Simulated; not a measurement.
# Ni2Na4Sn4, r2SCAN: a self-consistent calculation at fixed positions

Program: an electronic-structure code (development build), plane waves with its own PAW datasets. The cell is a known structure type with other elements put in, at an estimated volume. It was generated, and needn't be a real material.

## Input

Lengths are in Å, energies in eV and positions fractional. Keys for the starting density, mixing and convergence are left out.

```yaml
crystal:
  lattice:
    - [3.260318, 0.0, 0.0]
    - [1.630159, -5.861635, 0.0]
    - [0.0, 0.0, -9.572848]
  atoms:
    - { symbol: Ni, position: [0.1219, 0.7562, 0.0] }
    - { symbol: Ni, position: [0.8781, 0.2438, 0.5] }
    - { symbol: Na, position: [0.3944, 0.2112, 0.1526] }
    - { symbol: Na, position: [0.6056, 0.7888, 0.6526] }
    - { symbol: Na, position: [0.1479, 0.7042, 0.3306] }
    - { symbol: Na, position: [0.8521, 0.2958, 0.8306] }
    - { symbol: Sn, position: [0.4799, 0.0402, 0.4099] }
    - { symbol: Sn, position: [0.5201, 0.9598, 0.9099] }
    - { symbol: Sn, position: [0.2795, 0.441, 0.5922] }
    - { symbol: Sn, position: [0.7205, 0.559, 0.0922] }
kpoints:
  mp_grid: { grid: [6, 3, 2], shift: [0.0, 0.5, 0.0] }
magnetization:
  spin_polarized: false
scf:
  occupations: { method: methfessel_paxton, width: 0.0379 }
  lower_state_search: "off"
hamiltonian:
  pseudopotentials: { kind: paw }
  xc: r2scan
basis:
  ecutwfc: 500
```

## Result

- Free energy: -41791.6485 eV per cell, -4179.1648 eV per atom (its zero depends on the PAW datasets)
- Energy extrapolated to zero smearing: -41791.6487 eV per cell
- Valence electrons: 128
- k-points at the start of the run: 20
- Spin: not polarised

Electrons near each atom are the smooth valence density's integral over a sphere (radii in Å: Ni 1.38, Na 1.40, Sn 1.40). The spheres may overlap, only waves up to 11 Å⁻¹ are summed, and the values aren't ionic charges.

| Atom | Electrons |
|---|---|
| Ni 1 | 18.77 |
| Ni 2 | 18.77 |
| Na 3 | 8.58 |
| Na 4 | 8.58 |
| Na 5 | 8.56 |
| Na 6 | 8.56 |
| Sn 7 | 12.81 |
| Sn 8 | 12.81 |
| Sn 9 | 12.83 |
| Sn 10 | 12.83 |

Long-wave Fourier components of the smooth valence density, as its integral over the cell times exp(-iG·r), in electrons:

| h k l | d, Å | Re | Im |
|---|---|---|---|
| 0 1 0 | 5.862 | 1.47 | 0.00 |
| 0 1 1 | 4.999 | 2.17 | 27.9 |
| 0 1 -1 | 4.999 | -2.17 | 27.9 |
| 0 0 2 | 4.786 | 36.8 | -1.65 |
| 0 1 2 | 3.707 | 2.88 | 26.6 |
| 0 1 -2 | 3.707 | 2.88 | -26.6 |
| 1 0 0 | 3.141 | -2.25 | 0.00 |
| 1 1 0 | 3.141 | -2.25 | 0.00 |
| 1 0 1 | 2.985 | -8.21 | -3.48 |
| 1 0 -1 | 2.985 | 8.21 | -3.48 |
| 1 1 1 | 2.985 | 8.21 | 3.48 |
| 1 1 -1 | 2.985 | -8.21 | 3.48 |
| 0 2 0 | 2.931 | -23.8 | 0.00 |
| 0 1 3 | 2.803 | -2.22 | 49.5 |

This state isn't known to be the ground state.
